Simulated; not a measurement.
# MnBa2TeO6, PBE +U: a self-consistent calculation at fixed positions

Program: an electronic-structure code (development build), plane waves with its own PAW datasets. The cell is strained, with displaced atoms. It was generated, and needn't be a real material. It carries a charge of +2 e.

## Input

Lengths are in Å, energies in eV and positions fractional. Keys for the starting density, mixing and convergence are left out.

```yaml
crystal:
  lattice:
    - [3.078838, 1.679354, 4.843996]
    - [-2.949579, 1.575864, 4.801416]
    - [-0.024995, -3.423926, 4.882369]
  atoms:
    - { symbol: Mn, position: [0.988868, 0.003205, 0.00341] }
    - { symbol: Ba, position: [0.266663, 0.262762, 0.229251] }
    - { symbol: Ba, position: [0.748038, 0.754784, 0.765099] }
    - { symbol: Te, position: [0.481687, 0.491763, 0.476368] }
    - { symbol: O, position: [0.745157, 0.739979, 0.258222] }
    - { symbol: O, position: [0.262989, 0.713801, 0.737322] }
    - { symbol: O, position: [0.722345, 0.266422, 0.748858] }
    - { symbol: O, position: [0.734975, 0.285955, 0.244265] }
    - { symbol: O, position: [0.291662, 0.239339, 0.737071] }
    - { symbol: O, position: [0.308185, 0.710173, 0.248019] }
kpoints:
  mp_grid: { grid: [4, 4, 4], shift: [0.0, 0.5, 0.5] }
magnetization:
  spin_polarized: true
scf:
  occupations: { method: fermi_dirac, width: 0.0727 }
hamiltonian:
  pseudopotentials: { kind: paw }
  xc: pbe
  hubbard:
    projectors: all-electron-ortho-atomic
    sites: [{ species: Mn, l: d, u_eff: 6.58 }]
total_charge: 2
basis:
  ecutwfc: 420
```

## Result

- Free energy: -26202.7388 eV per cell, -2620.2739 eV per atom (its zero depends on the PAW datasets)
- Energy extrapolated to zero smearing: -26202.6847 eV per cell
- Valence electrons: 85
- k-points at the start of the run: 32
- Spin: collinear
- Total spin moment of the cell: about -3.0 μB

Electrons near each atom are the smooth valence density's integral over a sphere (radii in Å: Mn 1.40, Ba 1.40, Te 1.40, O 0.95). The spheres may overlap, only waves up to 11 Å⁻¹ are summed, and the values aren't ionic charges. The spin moments are the program's own, from other spheres that don't overlap.

| Atom | Electrons | Spin moment, μB |
|---|---|---|
| Mn 1 | 13.75 | -4.12 |
| Ba 2 | 7.29 | 0.00 |
| Ba 3 | 7.30 | 0.00 |
| Te 4 | 15.46 | -0.01 |
| O 5 | 5.51 | 0.44 |
| O 6 | 5.50 | 0.40 |
| O 7 | 5.45 | 0.54 |
| O 8 | 5.68 | 0.13 |
| O 9 | 5.71 | 0.13 |
| O 10 | 5.86 | 0.03 |

Eigenvalues of the Hubbard occupation matrices (spin up; spin down):

- Mn 1 3d: 0.02 0.02 0.02 0.05 0.07; 0.93 0.97 0.99 0.99 1.00

Long-wave Fourier components of the smooth valence density, as the integral over the cell of the density times exp(-iG·r), in electrons:

| h k l | d, Å | Re | Im |
|---|---|---|---|
| 1 0 0 | 4.943 | -5.99 | -0.09 |
| 1 1 1 | 4.841 | -3.10 | -3.62 |
| 0 0 1 | 4.804 | 0.85 | -2.14 |
| 0 1 0 | 4.772 | -4.38 | -1.02 |
| 0 1 1 | 4.256 | 22.6 | 3.34 |
| 1 0 1 | 4.220 | 22.6 | 4.39 |
| 1 1 0 | 4.100 | 22.5 | 3.91 |
| 1 -1 0 | 3.013 | 18.5 | 1.32 |
| 2 1 1 | 2.988 | 17.2 | 6.87 |
| 1 0 -1 | 2.983 | 16.9 | 0.89 |
| 1 1 2 | 2.982 | 16.3 | 2.50 |
| 1 2 1 | 2.923 | 16.7 | 2.19 |
| 0 1 -1 | 2.895 | 16.4 | -2.82 |
| 1 -1 -1 | 2.586 | -0.45 | 2.32 |

This state isn't known to be the ground state.
